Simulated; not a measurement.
# Pb4Se8, r2SCAN: a self-consistent calculation at fixed positions

Program: an electronic-structure code (development build), plane waves with its own PAW datasets. The cell is a known structure type with other elements put in, at an estimated volume. It was generated, and needn't be a real material.

## Input

Lengths are in Å, energies in eV and positions fractional. Keys for the starting density, mixing and convergence are left out.

```yaml
crystal:
  lattice:
    - [6.36643, 0.0, 0.0]
    - [-3.183215, 5.513491, 0.0]
    - [0.0, 0.0, 10.398543]
  atoms:
    - { symbol: Pb, position: [0.3333, 0.6667, 0.058] }
    - { symbol: Pb, position: [0.6666, 0.3333, 0.558] }
    - { symbol: Pb, position: [0.3333, 0.6667, 0.442] }
    - { symbol: Pb, position: [0.6667, 0.3334, 0.942] }
    - { symbol: Se, position: [0.833, 0.666, 0.25] }
    - { symbol: Se, position: [0.167, 0.833, 0.75] }
    - { symbol: Se, position: [0.334, 0.167, 0.25] }
    - { symbol: Se, position: [0.167, 0.334, 0.75] }
    - { symbol: Se, position: [0.833, 0.167, 0.25] }
    - { symbol: Se, position: [0.666, 0.833, 0.75] }
    - { symbol: Se, position: [0.0, 0.0, 0.0] }
    - { symbol: Se, position: [0.0, 0.0, 0.5] }
kpoints:
  mp_grid: { grid: [3, 3, 2], shift: [0.0, 0.0, 0.5] }
magnetization:
  spin_polarized: false
scf:
  occupations: { method: fermi_dirac }
  lower_state_search: "off"
hamiltonian:
  pseudopotentials: { kind: paw }
  xc: r2scan
basis:
  ecutwfc: 500
```

## Result

- Free energy: -91502.8961 eV per cell, -7625.2413 eV per atom (its zero depends on the PAW datasets)
- Energy extrapolated to zero smearing: -91502.6990 eV per cell
- Valence electrons: 184
- k-points at the start of the run: 6
- Spin: not polarised

Electrons near each atom are the smooth valence density's integral over a sphere (radii in Å: Pb 1.40, Se 1.40). The spheres may overlap, only waves up to 11 Å⁻¹ are summed, and the values aren't ionic charges.

| Atom | Electrons |
|---|---|
| Pb 1 | 11.71 |
| Pb 2 | 11.71 |
| Pb 3 | 11.71 |
| Pb 4 | 11.71 |
| Se 5 | 14.68 |
| Se 6 | 14.68 |
| Se 7 | 14.68 |
| Se 8 | 14.68 |
| Se 9 | 14.68 |
| Se 10 | 14.68 |
| Se 11 | 14.68 |
| Se 12 | 14.68 |

Long-wave Fourier components of the smooth valence density, as its integral over the cell times exp(-iG·r), in electrons:

| h k l | d, Å | Re | Im |
|---|---|---|---|
| 0 1 0 | 5.513 | 19.8 | 0.00 |
| 1 0 0 | 5.513 | 19.8 | 0.00 |
| 1 -1 0 | 5.513 | 19.8 | -0.01 |
| 0 0 2 | 5.199 | -23.1 | 0.00 |
| 0 1 1 | 4.871 | -10.7 | 0.00 |
| 0 1 -1 | 4.871 | 10.7 | 0.01 |
| 1 0 1 | 4.871 | 10.7 | 0.00 |
| 1 0 -1 | 4.871 | -10.7 | 0.01 |
| 1 -1 1 | 4.871 | -10.7 | 0.00 |
| 1 -1 -1 | 4.871 | 10.7 | 0.00 |
| 0 1 2 | 3.783 | -0.82 | 0.00 |
| 0 1 -2 | 3.783 | -0.82 | 0.01 |
| 1 0 2 | 3.783 | -0.82 | 0.00 |
| 1 0 -2 | 3.783 | -0.82 | -0.01 |

This state isn't known to be the ground state.
